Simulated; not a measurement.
# Dy2Cl4, r2SCAN: a self-consistent calculation at fixed positions

Program: an electronic-structure code (development build), plane waves with its own PAW datasets. The cell is a known structure type with other elements put in, at an estimated volume. It was generated, and needn't be a real material.

## Input

Lengths are in Å, energies in eV and positions fractional. Keys for the starting density, mixing and convergence are left out.

```yaml
crystal:
  lattice:
    - [3.39499402, 3.39499402, 0.0]
    - [-3.39499402, 3.39499402, 0.0]
    - [0.0, 0.0, 6.78998805]
  atoms:
    - { symbol: Dy, position: [0.0, 0.0, 0.0], spin: 4.0 }
    - { symbol: Dy, position: [0.5, 0.5, 0.5], spin: -4.0 }
    - { symbol: Cl, position: [0.5, 0.0, 0.25] }
    - { symbol: Cl, position: [0.0, 0.5, 0.75] }
    - { symbol: Cl, position: [0.5, 0.0, 0.75] }
    - { symbol: Cl, position: [0.0, 0.5, 0.25] }
kpoints:
  mp_grid: { grid: [4, 4, 3], shift: [0.0, 0.0, 0.0] }
magnetization:
  spin_polarized: true
scf:
  occupations: { method: fermi_dirac }
hamiltonian:
  pseudopotentials: { kind: paw }
  xc: r2scan
basis:
  ecutwfc: 500
```

## Result

- Free energy: -25585.5774 eV per cell, -4264.2629 eV per atom (its zero depends on the PAW datasets)
- Energy extrapolated to zero smearing: -25585.5278 eV per cell
- Valence electrons: 68
- k-points at the start of the run: 26 (the crystal's symmetry wasn't imposed)
- Spin: collinear
- Total spin moment of the cell: about 0.0 μB

Electrons near each atom are the smooth valence density's integral over a sphere (radii in Å: Dy 1.40, Cl 1.28). The spheres may overlap, only waves up to 11 Å⁻¹ are summed, and the values aren't ionic charges. The spin moments are the program's own, from other spheres that don't overlap.

| Atom | Electrons | Spin moment, μB |
|---|---|---|
| Dy 1 | 17.83 | 4.11 |
| Dy 2 | 17.83 | -4.11 |
| Cl 3 | 6.29 | 0.00 |
| Cl 4 | 6.29 | 0.00 |
| Cl 5 | 6.29 | 0.00 |
| Cl 6 | 6.29 | 0.00 |

Long-wave Fourier components of the smooth valence density, as the integral over the cell of the density times exp(-iG·r), in electrons:

| h k l | d, Å | Re | Im |
|---|---|---|---|
| 0 1 1 | 3.920 | 29.7 | 0.00 |
| 0 1 -1 | 3.920 | 29.7 | 0.00 |
| 1 0 1 | 3.920 | 29.7 | 0.00 |
| 1 0 -1 | 3.920 | 29.7 | 0.00 |
| 0 0 2 | 3.395 | 11.0 | 0.00 |
| 1 1 0 | 3.395 | 11.0 | 0.00 |
| 1 -1 0 | 3.395 | 11.0 | 0.00 |
| 1 1 2 | 2.401 | 30.9 | 0.00 |
| 1 1 -2 | 2.401 | 30.9 | 0.00 |
| 1 -1 2 | 2.401 | 30.9 | 0.00 |
| 1 -1 -2 | 2.401 | 30.9 | 0.00 |
| 0 2 0 | 2.401 | 30.9 | 0.00 |
| 2 0 0 | 2.401 | 30.9 | 0.00 |
| 0 1 3 | 2.047 | 18.1 | 0.00 |

This state isn't known to be the ground state. An open f shell has many self-consistent states, and a run often ends in a higher one.
